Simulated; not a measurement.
# ZnO4C4H4, PBE: a self-consistent calculation at fixed positions

Program: an electronic-structure code (development build), plane waves with its own PAW datasets. The cell matches entry 7012468 of the Crystallography Open Database, at 1.049 times its volume per atom.

## Input

Lengths are in Å, energies in eV and positions fractional. Keys for the starting density, mixing and convergence are left out.

```yaml
crystal:
  lattice:
    - [3.852917, 3.039817, 0.0]
    - [3.852917, -3.039817, 0.0]
    - [2.016764, 0.0, -6.023981]
  atoms:
    - { symbol: Zn, position: [0.9956, 0.0044, 0.0] }
    - { symbol: O, position: [0.8061, 0.2007, 0.7488] }
    - { symbol: O, position: [0.7993, 0.1939, 0.2512] }
    - { symbol: C, position: [0.392, 0.414, 0.5863] }
    - { symbol: C, position: [0.586, 0.608, 0.4137] }
    - { symbol: H, position: [0.231, 0.538, 0.6679] }
    - { symbol: H, position: [0.462, 0.769, 0.3321] }
    - { symbol: H, position: [0.299541, 0.301958, 0.50174] }
    - { symbol: H, position: [0.698042, 0.700459, 0.49826] }
    - { symbol: C, position: [0.5435, 0.1941, 0.7576] }
    - { symbol: C, position: [0.8059, 0.4565, 0.2424] }
    - { symbol: O, position: [0.4096, 0.0128, 0.9029] }
    - { symbol: O, position: [0.9872, 0.5904, 0.0971] }
kpoints:
  mp_grid: { grid: [4, 4, 3], shift: [0.5, 0.5, 0.5] }
magnetization:
  spin_polarized: false
scf:
  occupations: { method: fermi_dirac }
  lower_state_search: "off"
hamiltonian:
  pseudopotentials: { kind: paw }
  xc: pbe
basis:
  ecutwfc: 420
```

## Result

- Free energy: -6655.6825 eV per cell, -511.9756 eV per atom (its zero depends on the PAW datasets)
- Energy extrapolated to zero smearing: -6655.6825 eV per cell
- Valence electrons: 56
- k-points at the start of the run: 16
- Spin: not polarised

Electrons near each atom are the smooth valence density's integral over a sphere (radii in Å: Zn 1.40, O 0.95, C 1.06, H 0.66). The spheres may overlap, only waves up to 11 Å⁻¹ are summed, and the values aren't ionic charges.

| Atom | Electrons |
|---|---|
| Zn 1 | 11.68 |
| O 2 | 5.93 |
| O 3 | 5.93 |
| C 4 | 4.75 |
| C 5 | 4.75 |
| H 6 | 1.00 |
| H 7 | 1.00 |
| H 8 | 0.87 |
| H 9 | 0.87 |
| C 10 | 5.41 |
| C 11 | 5.41 |
| O 12 | 5.94 |
| O 13 | 5.94 |

Long-wave Fourier components of the smooth valence density, as its integral over the cell times exp(-iG·r), in electrons:

| h k l | d, Å | Re | Im |
|---|---|---|---|
| 0 0 1 | 6.024 | 11.5 | 0.00 |
| 0 1 0 | 4.674 | 5.98 | -10.2 |
| 1 0 0 | 4.674 | 5.98 | 10.2 |
| 0 1 1 | 4.120 | 21.3 | 8.76 |
| 1 0 1 | 4.120 | 21.3 | -8.76 |
| 1 1 1 | 3.686 | -4.57 | 0.00 |
| 1 1 0 | 3.654 | 10.8 | 0.00 |
| 0 1 -1 | 3.376 | 8.43 | -6.18 |
| 1 0 -1 | 3.376 | 8.43 | 6.18 |
| 1 -1 0 | 3.040 | -2.55 | -0.82 |
| 0 0 2 | 3.012 | 1.33 | 0.00 |
| 0 1 2 | 2.804 | 4.72 | 18.9 |
| 1 0 2 | 2.804 | 4.72 | -18.9 |
| 1 1 2 | 2.801 | 5.15 | 0.00 |

This state isn't known to be the ground state.
